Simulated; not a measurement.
# F4B2Li6, r2SCAN: a self-consistent calculation at fixed positions

Program: an electronic-structure code (development build), plane waves with its own PAW datasets. The cell is a known structure type with other elements put in, at an estimated volume. It was generated, and needn't be a real material.

## Input

Lengths are in Å, energies in eV and positions fractional. Keys for the starting density, mixing and convergence are left out.

```yaml
crystal:
  lattice:
    - [4.73221, 0.0, 0.0]
    - [0.0, 4.73221, 0.0]
    - [0.0, 0.0, 5.359672]
  atoms:
    - { symbol: F, position: [0.2038, 0.2038, 0.0] }
    - { symbol: F, position: [0.2962, 0.7038, 0.5] }
    - { symbol: F, position: [0.7962, 0.7962, 0.0] }
    - { symbol: F, position: [0.7038, 0.2962, 0.5] }
    - { symbol: B, position: [0.0, 0.0, 0.0] }
    - { symbol: B, position: [0.5, 0.5, 0.5] }
    - { symbol: Li, position: [0.0, 0.0, 0.5] }
    - { symbol: Li, position: [0.5, 0.5, 0.0] }
    - { symbol: Li, position: [0.0, 0.5, 0.25] }
    - { symbol: Li, position: [0.0, 0.5, 0.75] }
    - { symbol: Li, position: [0.5, 0.0, 0.25] }
    - { symbol: Li, position: [0.5, 0.0, 0.75] }
kpoints:
  mp_grid: { grid: [4, 4, 4], shift: [0.0, 0.0, 0.5] }
magnetization:
  spin_polarized: false
scf:
  occupations: { method: fermi_dirac }
  lower_state_search: "off"
hamiltonian:
  pseudopotentials: { kind: paw }
  xc: r2scan
basis:
  ecutwfc: 500
```

## Result

- Free energy: -4777.1406 eV per cell, -398.0950 eV per atom (its zero depends on the PAW datasets)
- Energy extrapolated to zero smearing: -4777.0444 eV per cell
- Valence electrons: 52
- k-points at the start of the run: 12
- Spin: not polarised

Electrons near each atom are the smooth valence density's integral over a sphere (radii in Å: F 0.96, B 1.15, Li 1.40). The spheres may overlap, only waves up to 11 Å⁻¹ are summed, and the values aren't ionic charges.

| Atom | Electrons |
|---|---|
| F 1 | 6.90 |
| F 2 | 6.90 |
| F 3 | 6.90 |
| F 4 | 6.90 |
| B 5 | 4.56 |
| B 6 | 4.56 |
| Li 7 | 3.13 |
| Li 8 | 3.13 |
| Li 9 | 2.90 |
| Li 10 | 2.90 |
| Li 11 | 2.90 |
| Li 12 | 2.90 |

Long-wave Fourier components of the smooth valence density, as its integral over the cell times exp(-iG·r), in electrons:

| h k l | d, Å | Re | Im |
|---|---|---|---|
| 0 1 1 | 3.547 | 5.71 | 0.00 |
| 0 1 -1 | 3.547 | 5.71 | 0.00 |
| 1 0 1 | 3.547 | 5.71 | 0.00 |
| 1 0 -1 | 3.547 | 5.71 | 0.00 |
| 1 1 0 | 3.346 | 1.17 | 0.00 |
| 1 -1 0 | 3.346 | 1.17 | 0.00 |
| 1 1 1 | 2.838 | -18.8 | 0.00 |
| 1 1 -1 | 2.838 | -18.8 | 0.00 |
| 1 -1 1 | 2.838 | 18.8 | 0.00 |
| 1 -1 -1 | 2.838 | 18.8 | 0.00 |
| 0 0 2 | 2.680 | 18.5 | 0.00 |
| 0 2 0 | 2.366 | -4.67 | 0.00 |
| 2 0 0 | 2.366 | -4.67 | 0.00 |
| 1 2 0 | 2.116 | -8.67 | 0.00 |

This state isn't known to be the ground state.
